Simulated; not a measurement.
# GeN2C2S2, PBE: a self-consistent calculation at fixed positions

Program: an electronic-structure code (development build), plane waves with its own PAW datasets. The cell is a known structure type with other elements put in, then strained and with its atoms displaced. It was generated, and needn't be a real material.

## Input

Lengths are in Å, energies in eV and positions fractional. Keys for the starting density, mixing and convergence are left out.

```yaml
crystal:
  lattice:
    - [-0.086333, 3.748405, -0.07078]
    - [5.526258, -1.997717, 0.094163]
    - [1.730489, 0.071938, -5.931654]
  atoms:
    - { symbol: Ge, position: [0.997027, 0.996238, 0.004007] }
    - { symbol: "N", position: [0.867997, 0.73053, 0.832008] }
    - { symbol: "N", position: [0.13633, 0.275673, 0.163984] }
    - { symbol: C, position: [0.766264, 0.522995, 0.784231] }
    - { symbol: C, position: [0.240459, 0.475197, 0.219042] }
    - { symbol: S, position: [0.623996, 0.241352, 0.740596] }
    - { symbol: S, position: [0.371047, 0.758589, 0.263594] }
kpoints:
  mp_grid: { grid: [5, 4, 3], shift: [0.5, 0.0, 0.5] }
magnetization:
  spin_polarized: false
scf:
  occupations: { method: fermi_dirac }
  lower_state_search: "off"
hamiltonian:
  pseudopotentials: { kind: paw }
  xc: pbe
basis:
  ecutwfc: 420
```

## Result

- Free energy: -7365.7867 eV per cell, -1052.2552 eV per atom (its zero depends on the PAW datasets)
- Energy extrapolated to zero smearing: -7365.7854 eV per cell
- Valence electrons: 44
- k-points at the start of the run: 31
- Spin: not polarised

Electrons near each atom are the smooth valence density's integral over a sphere (radii in Å: Ge 1.40, N 1.02, C 1.06, S 1.32). The spheres may overlap, only waves up to 11 Å⁻¹ are summed, and the values aren't ionic charges.

| Atom | Electrons |
|---|---|
| Ge 1 | 13.05 |
| N 2 | 5.19 |
| N 3 | 5.23 |
| C 4 | 4.55 |
| C 5 | 4.60 |
| S 6 | 5.69 |
| S 7 | 5.67 |

Long-wave Fourier components of the smooth valence density, as its integral over the cell times exp(-iG·r), in electrons:

| h k l | d, Å | Re | Im |
|---|---|---|---|
| 0 0 1 | 5.947 | 17.6 | -0.25 |
| 0 1 0 | 5.274 | 4.82 | 0.28 |
| 0 1 1 | 4.615 | 9.84 | -0.06 |
| 1 -1 0 | 3.590 | 10.8 | -0.10 |
| 0 1 -1 | 3.503 | 9.54 | 0.22 |
| 1 0 0 | 3.469 | 11.3 | 0.05 |
| 1 0 1 | 3.172 | -0.48 | 0.06 |
| 1 -1 -1 | 3.153 | -0.34 | 0.19 |
| 1 -1 1 | 2.999 | 24.2 | -0.32 |
| 0 0 2 | 2.973 | -2.63 | -0.36 |
| 0 1 2 | 2.955 | 7.05 | -0.31 |
| 1 0 -1 | 2.848 | 23.2 | 0.30 |
| 0 2 1 | 2.696 | 10.2 | 0.23 |
| 0 2 0 | 2.637 | 2.50 | 0.70 |

This state isn't known to be the ground state.
